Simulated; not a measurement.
# S6C4H6, PBEsol: a self-consistent calculation at fixed positions

Program: an electronic-structure code (development build), plane waves with its own PAW datasets. The cell is a crystal's, with a point defect. It was generated, and needn't be a real material.

## Input

Lengths are in Å, energies in eV and positions fractional. Keys for the starting density, mixing and convergence are left out.

```yaml
crystal:
  lattice:
    - [4.957576, 0.043311, -0.01853]
    - [-1.328631, 7.192342, -0.0375]
    - [-0.88976, -0.509907, 7.230251]
  atoms:
    - { symbol: S, position: [0.719187, 0.627948, 0.290371] }
    - { symbol: S, position: [0.264963, 0.388721, 0.700846] }
    - { symbol: S, position: [0.713621, 0.398811, 0.21582] }
    - { symbol: S, position: [0.291844, 0.607055, 0.766518] }
    - { symbol: S, position: [0.548836, 0.250965, 0.375847] }
    - { symbol: S, position: [0.451886, 0.745934, 0.63635] }
    - { symbol: C, position: [0.467202, 0.380859, 0.509534] }
    - { symbol: C, position: [0.528304, 0.603291, 0.480551] }
    - { symbol: H, position: [0.859061, 0.811429, 0.192184] }
    - { symbol: C, position: [0.130644, 0.194535, 0.809849] }
    - { symbol: H, position: [0.712726, 0.889496, 0.147828] }
    - { symbol: H, position: [0.287811, 0.08814, 0.85011] }
    - { symbol: H, position: [0.978562, 0.749382, 0.073641] }
    - { symbol: H, position: [0.044401, 0.25465, 0.932239] }
    - { symbol: H, position: [0.078519, 0.899176, 0.284667] }
    - { symbol: C, position: [0.943705, 0.10869, 0.708251] }
kpoints:
  mp_grid: { grid: [4, 3, 3], shift: [0.5, 0.5, 0.0] }
magnetization:
  spin_polarized: false
scf:
  occupations: { method: gaussian, width: 0.0904 }
  lower_state_search: "off"
hamiltonian:
  pseudopotentials: { kind: paw }
  xc: pbesol
basis:
  ecutwfc: 420
```

## Result

- Free energy: -6358.7900 eV per cell, -397.4244 eV per atom (its zero depends on the PAW datasets)
- Energy extrapolated to zero smearing: -6358.7758 eV per cell
- Valence electrons: 58
- k-points at the start of the run: 18
- Spin: not polarised

Electrons near each atom are the smooth valence density's integral over a sphere (radii in Å: S 1.32, C 1.06, H 0.66). The spheres may overlap, only waves up to 11 Å⁻¹ are summed, and the values aren't ionic charges.

| Atom | Electrons |
|---|---|
| S 1 | 6.29 |
| S 2 | 6.86 |
| S 3 | 6.46 |
| S 4 | 7.19 |
| S 5 | 6.55 |
| S 6 | 6.66 |
| C 7 | 4.49 |
| C 8 | 4.27 |
| H 9 | 0.68 |
| C 10 | 5.12 |
| H 11 | 0.61 |
| H 12 | 0.67 |
| H 13 | 0.54 |
| H 14 | 0.76 |
| H 15 | 0.50 |
| C 16 | 4.27 |

Long-wave Fourier components of the smooth valence density, as its integral over the cell times exp(-iG·r), in electrons:

| h k l | d, Å | Re | Im |
|---|---|---|---|
| 0 0 1 | 7.224 | -12.2 | 5.01 |
| 0 1 0 | 7.183 | -14.5 | -3.65 |
| 0 1 -1 | 5.297 | 4.13 | -2.33 |
| 0 1 1 | 4.912 | 8.15 | 2.60 |
| 1 0 0 | 4.837 | -9.79 | -0.97 |
| 1 -1 0 | 4.398 | 12.5 | 3.50 |
| 1 0 -1 | 4.301 | -7.08 | -3.95 |
| 1 -1 -1 | 3.896 | 15.5 | -2.85 |
| 1 0 1 | 3.786 | 28.1 | 3.21 |
| 1 1 0 | 3.712 | 7.62 | -2.25 |
| 1 -1 1 | 3.632 | -22.2 | 1.63 |
| 0 0 2 | 3.612 | -12.0 | -0.61 |
| 0 2 0 | 3.592 | -6.04 | -3.30 |
| 1 1 -1 | 3.514 | -5.25 | -2.45 |

This state isn't known to be the ground state.
